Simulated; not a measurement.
# Ag2Mn2F8, r2SCAN: a self-consistent calculation at fixed positions

Program: an electronic-structure code (development build), plane waves with its own PAW datasets. The cell is a known structure type with other elements put in, at an estimated volume. It was generated, and needn't be a real material.

## Input

Lengths are in Å, energies in eV and positions fractional. Keys for the starting density, mixing and convergence are left out.

```yaml
crystal:
  lattice:
    - [0.0, 5.444273, 0.0]
    - [5.444273, 0.0, 0.0]
    - [2.722136, 2.722136, -5.144377]
  atoms:
    - { symbol: Ag, position: [0.5, 0.0, 0.0] }
    - { symbol: Ag, position: [0.0, 0.5, 0.0] }
    - { symbol: Mn, position: [0.25, 0.25, 0.5] }
    - { symbol: Mn, position: [0.75, 0.75, 0.5] }
    - { symbol: F, position: [0.781, 0.281, 0.76] }
    - { symbol: F, position: [0.281, 0.459, 0.76] }
    - { symbol: F, position: [0.459, 0.959, 0.76] }
    - { symbol: F, position: [0.959, 0.781, 0.76] }
    - { symbol: F, position: [0.719, 0.541, 0.24] }
    - { symbol: F, position: [0.219, 0.719, 0.24] }
    - { symbol: F, position: [0.041, 0.219, 0.24] }
    - { symbol: F, position: [0.541, 0.041, 0.24] }
kpoints:
  mp_grid: { grid: [4, 4, 4], shift: [0.0, 0.0, 0.5] }
magnetization:
  spin_polarized: false
scf:
  occupations: { method: fermi_dirac }
  lower_state_search: "off"
hamiltonian:
  pseudopotentials: { kind: paw }
  xc: r2scan
basis:
  ecutwfc: 500
```

## Result

- Free energy: -29475.0729 eV per cell, -2456.2561 eV per atom (its zero depends on the PAW datasets)
- Energy extrapolated to zero smearing: -29474.8404 eV per cell
- Valence electrons: 124
- k-points at the start of the run: 11
- Spin: not polarised

Electrons near each atom are the smooth valence density's integral over a sphere (radii in Å: Ag 1.40, Mn 1.40, F 0.96). The spheres may overlap, only waves up to 11 Å⁻¹ are summed, and the values aren't ionic charges.

| Atom | Electrons |
|---|---|
| Ag 1 | 20.28 |
| Ag 2 | 20.28 |
| Mn 3 | 13.64 |
| Mn 4 | 13.64 |
| F 5 | 6.85 |
| F 6 | 6.85 |
| F 7 | 6.85 |
| F 8 | 6.85 |
| F 9 | 6.85 |
| F 10 | 6.85 |
| F 11 | 6.85 |
| F 12 | 6.85 |

Long-wave Fourier components of the smooth valence density, as its integral over the cell times exp(-iG·r), in electrons:

| h k l | d, Å | Re | Im |
|---|---|---|---|
| 0 0 1 | 5.144 | 9.73 | 0.00 |
| 1 1 1 | 3.850 | -19.2 | 0.00 |
| 1 -1 0 | 3.850 | -19.2 | 0.00 |
| 1 1 0 | 3.082 | -47.2 | 0.00 |
| 1 1 2 | 3.082 | -47.2 | 0.00 |
| 1 -1 1 | 3.082 | -47.2 | 0.00 |
| 1 -1 -1 | 3.082 | -47.2 | 0.00 |
| 0 2 1 | 2.722 | 24.6 | 0.00 |
| 2 0 1 | 2.722 | 24.6 | 0.00 |
| 0 0 2 | 2.572 | 1.65 | 0.00 |
| 0 2 0 | 2.406 | 1.61 | 0.00 |
| 0 2 2 | 2.406 | 1.61 | 0.00 |
| 2 0 0 | 2.406 | 1.61 | 0.00 |
| 2 0 2 | 2.406 | 1.61 | 0.00 |

This state isn't known to be the ground state.
